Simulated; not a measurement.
# LaPt2B, PBE: a self-consistent calculation at fixed positions

Program: an electronic-structure code (development build), plane waves with its own PAW datasets. The cell is a known structure type with other elements put in, then strained and with its atoms displaced. It was generated, and needn't be a real material.

## Input

Lengths are in Å, energies in eV and positions fractional. Keys for the starting density, mixing and convergence are left out.

```yaml
crystal:
  lattice:
    - [4.07865, 0.010099, 0.008976]
    - [-2.030579, 3.499109, 0.005936]
    - [-2.025213, 1.178013, 5.102541]
  atoms:
    - { symbol: La, position: [0.006565, 0.993003, 0.988857] }
    - { symbol: Pt, position: [0.173694, 0.786088, 0.592229] }
    - { symbol: Pt, position: [0.791476, 0.203192, 0.392779] }
    - { symbol: B, position: [0.497586, 0.497834, 0.50514] }
kpoints:
  mp_grid: { grid: [5, 5, 4], shift: [0.0, 0.5, 0.0] }
magnetization:
  spin_polarized: false
scf:
  occupations: { method: fermi_dirac }
  lower_state_search: "off"
hamiltonian:
  pseudopotentials: { kind: paw }
  xc: pbe
basis:
  ecutwfc: 420
```

## Result

- Free energy: -31453.6593 eV per cell, -7863.4148 eV per atom (its zero depends on the PAW datasets)
- Energy extrapolated to zero smearing: -31453.6269 eV per cell
- Valence electrons: 50
- k-points at the start of the run: 51
- Spin: not polarised

Electrons near each atom are the smooth valence density's integral over a sphere (radii in Å: La 1.40, Pt 1.40, B 1.15). The spheres may overlap, only waves up to 11 Å⁻¹ are summed, and the values aren't ionic charges.

| Atom | Electrons |
|---|---|
| La 1 | 8.26 |
| Pt 2 | 17.32 |
| Pt 3 | 17.30 |
| B 4 | 2.56 |

Long-wave Fourier components of the smooth valence density, as the integral over the cell of the density times exp(-iG·r), in electrons:

| h k l | d, Å | Re | Im |
|---|---|---|---|
| 0 0 1 | 5.104 | -19.0 | -0.55 |
| 1 0 0 | 3.447 | 12.1 | 0.74 |
| 1 -1 -1 | 3.428 | 10.7 | -0.61 |
| 0 1 0 | 3.411 | 9.51 | 0.40 |
| 1 0 -1 | 3.199 | -13.4 | -1.64 |
| 1 -1 0 | 3.197 | -12.6 | -1.79 |
| 0 1 1 | 3.193 | -11.9 | -0.96 |
| 1 0 1 | 2.605 | 8.75 | 0.82 |
| 1 -1 -2 | 2.589 | 9.64 | -0.70 |
| 0 1 -1 | 2.577 | 10.6 | -0.11 |
| 0 0 2 | 2.552 | 9.16 | 0.86 |
| 0 1 2 | 2.312 | 17.3 | 2.48 |
| 1 -1 1 | 2.311 | 17.4 | 1.94 |
| 1 0 -2 | 2.306 | 17.4 | -0.20 |

This state isn't known to be the ground state.
